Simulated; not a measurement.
# Sb2Te4Sn, r2SCAN: a self-consistent calculation at fixed positions

Program: an electronic-structure code (development build), plane waves with its own PAW datasets. The cell is disordered. It was generated, and needn't be a real material.

## Input

Lengths are in Å, energies in eV and positions fractional. Keys for the starting density, mixing and convergence are left out.

```yaml
crystal:
  lattice:
    - [6.144906, -1.074163, 0.961173]
    - [0.527255, 6.50893, -0.095455]
    - [0.22159, -0.670281, 5.787127]
  atoms:
    - { symbol: Sb, position: [0.990181, 0.437448, 0.356969] }
    - { symbol: Sb, position: [0.564301, 0.197384, 0.186342] }
    - { symbol: Te, position: [0.116785, 0.693606, 0.818654] }
    - { symbol: Te, position: [0.526913, 0.405806, 0.726878] }
    - { symbol: Sn, position: [0.589429, 0.854662, 0.534264] }
    - { symbol: Te, position: [0.03982, 0.185353, 0.842452] }
    - { symbol: Te, position: [0.104762, 0.935805, 0.329487] }
kpoints:
  mp_grid: { grid: [3, 3, 3], shift: [0.5, 0.0, 0.5] }
magnetization:
  spin_polarized: false
scf:
  occupations: { method: fermi_dirac }
  lower_state_search: "off"
hamiltonian:
  pseudopotentials: { kind: paw }
  xc: r2scan
basis:
  ecutwfc: 500
```

## Result

- Free energy: -47013.6151 eV per cell, -6716.2307 eV per atom (its zero depends on the PAW datasets)
- Energy extrapolated to zero smearing: -47013.5323 eV per cell
- Valence electrons: 108
- k-points at the start of the run: 14
- Spin: not polarised

Electrons near each atom are the smooth valence density's integral over a sphere (radii in Å: Sb 1.40, Te 1.40, Sn 1.40). The spheres may overlap, only waves up to 11 Å⁻¹ are summed, and the values aren't ionic charges.

| Atom | Electrons |
|---|---|
| Sb 1 | 12.87 |
| Sb 2 | 12.87 |
| Te 3 | 13.98 |
| Te 4 | 13.95 |
| Sn 5 | 11.97 |
| Te 6 | 13.96 |
| Te 7 | 13.98 |

Long-wave Fourier components of the smooth valence density, as the integral over the cell of the density times exp(-iG·r), in electrons:

| h k l | d, Å | Re | Im |
|---|---|---|---|
| 0 1 0 | 6.463 | 1.50 | -9.80 |
| 1 0 0 | 6.159 | 11.9 | -6.55 |
| 0 0 1 | 5.668 | -9.62 | 6.07 |
| 1 0 1 | 4.657 | 10.0 | -9.52 |
| 1 -1 0 | 4.621 | -8.12 | -9.52 |
| 0 1 -1 | 4.514 | 3.96 | 1.27 |
| 1 1 0 | 4.312 | 9.93 | 3.90 |
| 1 -1 1 | 4.062 | -10.4 | 8.18 |
| 0 1 1 | 4.048 | -6.23 | -24.4 |
| 1 0 -1 | 3.811 | 0.05 | -2.32 |
| 1 1 1 | 3.547 | 10.1 | 18.7 |
| 1 1 -1 | 3.328 | 10.4 | -1.30 |
| 1 -1 -1 | 3.240 | 9.22 | -17.8 |
| 0 2 0 | 3.232 | -6.69 | 11.9 |

This state isn't known to be the ground state.
